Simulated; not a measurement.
# CaMnO3, revPBE: a self-consistent calculation at fixed positions

Program: an electronic-structure code (development build), plane waves with its own PAW datasets. The cell is a known structure type with other elements put in, at an estimated volume. It was generated, and needn't be a real material.

## Input

Lengths are in Å, energies in eV and positions fractional. Keys for the starting density, mixing and convergence are left out.

```yaml
crystal:
  lattice:
    - [3.90353766, 0.0, 0.0]
    - [0.0, 3.90353766, 0.0]
    - [0.0, 0.0, 3.90353766]
  atoms:
    - { symbol: Ca, position: [0.0, 0.0, 0.0] }
    - { symbol: Mn, position: [0.5, 0.5, 0.5] }
    - { symbol: O, position: [0.0, 0.5, 0.5] }
    - { symbol: O, position: [0.5, 0.0, 0.5] }
    - { symbol: O, position: [0.5, 0.5, 0.0] }
kpoints:
  mp_grid: { grid: [5, 5, 5], shift: [0.5, 0.5, 0.5] }
magnetization:
  spin_polarized: false
scf:
  occupations: { method: cold, width: 0.1365 }
  lower_state_search: "off"
hamiltonian:
  pseudopotentials: { kind: paw }
  xc: revpbe
basis:
  ecutwfc: 420
```

## Result

- Free energy: -7430.4078 eV per cell, -1486.0816 eV per atom (its zero depends on the PAW datasets)
- Energy extrapolated to zero smearing: -7430.4068 eV per cell
- Valence electrons: 43
- k-points at the start of the run: 10
- Spin: not polarised

Electrons near each atom are the smooth valence density's integral over a sphere (radii in Å: Ca 1.40, Mn 1.40, O 0.95). The spheres may overlap, only waves up to 11 Å⁻¹ are summed, and the values aren't ionic charges.

| Atom | Electrons |
|---|---|
| Ca 1 | 8.29 |
| Mn 2 | 15.38 |
| O 3 | 5.64 |
| O 4 | 5.64 |
| O 5 | 5.64 |

Long-wave Fourier components of the smooth valence density, as its integral over the cell times exp(-iG·r), in electrons:

| h k l | d, Å | Re | Im |
|---|---|---|---|
| 0 0 1 | 3.904 | -10.0 | 0.00 |
| 0 1 0 | 3.904 | -10.0 | 0.00 |
| 1 0 0 | 3.904 | -10.0 | 0.00 |
| 0 1 1 | 2.760 | 10.6 | 0.00 |
| 0 1 -1 | 2.760 | 10.6 | 0.00 |
| 1 0 1 | 2.760 | 10.6 | 0.00 |
| 1 0 -1 | 2.760 | 10.6 | 0.00 |
| 1 1 0 | 2.760 | 10.6 | 0.00 |
| 1 -1 0 | 2.760 | 10.6 | 0.00 |
| 1 1 1 | 2.254 | 6.38 | 0.00 |
| 1 1 -1 | 2.254 | 6.38 | 0.00 |
| 1 -1 1 | 2.254 | 6.38 | 0.00 |
| 1 -1 -1 | 2.254 | 6.38 | 0.00 |
| 0 0 2 | 1.952 | 19.3 | 0.00 |

This state isn't known to be the ground state.
